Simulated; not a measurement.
# O6Tl6F2C2, a composed functional: a self-consistent calculation at fixed positions

Program: an electronic-structure code (development build), plane waves with its own PAW datasets. The cell matches entry 2106817 of the Crystallography Open Database, at 1.024 times its volume per atom.

## Input

Lengths are in Å, energies in eV and positions fractional. Keys for the starting density, mixing and convergence are left out.

```yaml
crystal:
  lattice:
    - [3.836901, 6.465881, 0.0]
    - [-3.733078, 6.465881, 0.0]
    - [0.0, 0.0, 6.117471]
  atoms:
    - { symbol: O, position: [0.6764, 0.5051, 0.25] }
    - { symbol: O, position: [0.3236, 0.4949, 0.75] }
    - { symbol: O, position: [0.8114, 0.1746, 0.25] }
    - { symbol: O, position: [0.1886, 0.8254, 0.75] }
    - { symbol: O, position: [0.0142, 0.3028, 0.25] }
    - { symbol: O, position: [0.9858, 0.6972, 0.75] }
    - { symbol: Tl, position: [0.25, 0.908, 0.25] }
    - { symbol: Tl, position: [0.75, 0.092, 0.75] }
    - { symbol: Tl, position: [0.8417, 0.7471, 0.25] }
    - { symbol: Tl, position: [0.1583, 0.2529, 0.75] }
    - { symbol: F, position: [0.5, 0.0, 0.0] }
    - { symbol: F, position: [0.5, 0.0, 0.5] }
    - { symbol: C, position: [0.8303, 0.3271, 0.25] }
    - { symbol: C, position: [0.1697, 0.6729, 0.75] }
    - { symbol: Tl, position: [0.4074, 0.3437, 0.25] }
    - { symbol: Tl, position: [0.5926, 0.6563, 0.75] }
kpoints:
  mp_grid: { grid: [3, 3, 3], shift: [0.5, 0.0, 0.5] }
magnetization:
  spin_polarized: false
scf:
  occupations: { method: fermi_dirac }
  lower_state_search: "off"
hamiltonian:
  pseudopotentials: { kind: paw }
  xc:
    exchange: { pbe: { weight: 1.0, kappa: 1.113, mu: 0.2471 } }
    correlation: pbesol
basis:
  ecutwfc: 420
```

## Result

- Free energy: -74663.9974 eV per cell, -4666.4998 eV per atom (its zero depends on the PAW datasets)
- Energy extrapolated to zero smearing: -74663.9974 eV per cell
- Valence electrons: 136
- k-points at the start of the run: 10
- Spin: not polarised

Electrons near each atom are the smooth valence density's integral over a sphere (radii in Å: O 0.95, Tl 1.40, F 0.96, C 1.06). The spheres may overlap, only waves up to 11 Å⁻¹ are summed, and the values aren't ionic charges.

| Atom | Electrons |
|---|---|
| O 1 | 5.97 |
| O 2 | 5.97 |
| O 3 | 6.05 |
| O 4 | 6.05 |
| O 5 | 5.91 |
| O 6 | 5.91 |
| Tl 7 | 11.14 |
| Tl 8 | 11.14 |
| Tl 9 | 11.13 |
| Tl 10 | 11.13 |
| F 11 | 6.65 |
| F 12 | 6.65 |
| C 13 | 6.33 |
| C 14 | 6.33 |
| Tl 15 | 11.13 |
| Tl 16 | 11.13 |

Long-wave Fourier components of the smooth valence density, as its integral over the cell times exp(-iG·r), in electrons:

| h k l | d, Å | Re | Im |
|---|---|---|---|
| 1 0 0 | 6.556 | -6.04 | 0.00 |
| 0 1 0 | 6.510 | 6.21 | 0.00 |
| 1 1 0 | 6.466 | -4.83 | 0.00 |
| 1 0 1 | 4.473 | 9.98 | 0.00 |
| 1 0 -1 | 4.473 | -9.98 | 0.00 |
| 0 1 1 | 4.458 | -10.7 | 0.00 |
| 0 1 -1 | 4.458 | 10.7 | 0.00 |
| 1 1 1 | 4.444 | -10.1 | 0.00 |
| 1 1 -1 | 4.444 | 10.1 | 0.00 |
| 1 -1 0 | 3.785 | -0.94 | 0.00 |
| 2 1 0 | 3.759 | 1.11 | 0.00 |
| 1 2 0 | 3.733 | -2.23 | 0.00 |
| 2 0 0 | 3.278 | -9.09 | 0.00 |
| 0 2 0 | 3.255 | -9.09 | 0.00 |

This state isn't known to be the ground state.
